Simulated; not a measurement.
# RbAlF4, r2SCAN: a self-consistent calculation at fixed positions

Program: an electronic-structure code (development build), plane waves with its own PAW datasets. The cell matches entry 1000453 of the Crystallography Open Database, at 0.999 times its volume per atom.

## Input

Lengths are in Å, energies in eV and positions fractional. Keys for the starting density, mixing and convergence are left out.

```yaml
crystal:
  lattice:
    - [3.656742, 0.0, 0.0]
    - [0.0, 3.656742, 0.0]
    - [0.0, 0.0, 6.302898]
  atoms:
    - { symbol: Rb, position: [0.5, 0.5, 0.5] }
    - { symbol: Al, position: [0.0, 0.0, 0.0] }
    - { symbol: F, position: [0.5, 0.0, 0.0] }
    - { symbol: F, position: [0.0, 0.5, 0.0] }
    - { symbol: F, position: [0.0, 0.0, 0.277] }
    - { symbol: F, position: [0.0, 0.0, 0.723] }
kpoints:
  mp_grid: { grid: [5, 5, 3], shift: [0.5, 0.5, 0.0] }
magnetization:
  spin_polarized: false
scf:
  occupations: { method: fermi_dirac }
  lower_state_search: "off"
hamiltonian:
  pseudopotentials: { kind: paw }
  xc: r2scan
basis:
  ecutwfc: 500
```

## Result

- Free energy: -7067.7180 eV per cell, -1177.9530 eV per atom (its zero depends on the PAW datasets)
- Energy extrapolated to zero smearing: -7067.7180 eV per cell
- Valence electrons: 40
- k-points at the start of the run: 12
- Spin: not polarised

Electrons near each atom are the smooth valence density's integral over a sphere (radii in Å: Rb 1.40, Al 1.40, F 0.96). The spheres may overlap, only waves up to 11 Å⁻¹ are summed, and the values aren't ionic charges.

| Atom | Electrons |
|---|---|
| Rb 1 | 7.45 |
| Al 2 | 4.79 |
| F 3 | 6.85 |
| F 4 | 6.85 |
| F 5 | 6.81 |
| F 6 | 6.81 |

Long-wave Fourier components of the smooth valence density, as its integral over the cell times exp(-iG·r), in electrons:

| h k l | d, Å | Re | Im |
|---|---|---|---|
| 0 0 1 | 6.303 | 5.73 | 0.00 |
| 0 1 0 | 3.657 | 7.69 | 0.00 |
| 1 0 0 | 3.657 | 7.69 | 0.00 |
| 0 1 1 | 3.163 | 2.98 | 0.00 |
| 0 1 -1 | 3.163 | 2.98 | 0.00 |
| 1 0 1 | 3.163 | 2.98 | 0.00 |
| 1 0 -1 | 3.163 | 2.98 | 0.00 |
| 0 0 2 | 3.151 | 5.43 | 0.00 |
| 1 1 0 | 2.586 | 3.54 | 0.00 |
| 1 -1 0 | 2.586 | 3.54 | 0.00 |
| 1 1 1 | 2.392 | -14.0 | 0.00 |
| 1 1 -1 | 2.392 | -14.0 | 0.00 |
| 1 -1 1 | 2.392 | -14.0 | 0.00 |
| 1 -1 -1 | 2.392 | -14.0 | 0.00 |

This state isn't known to be the ground state.
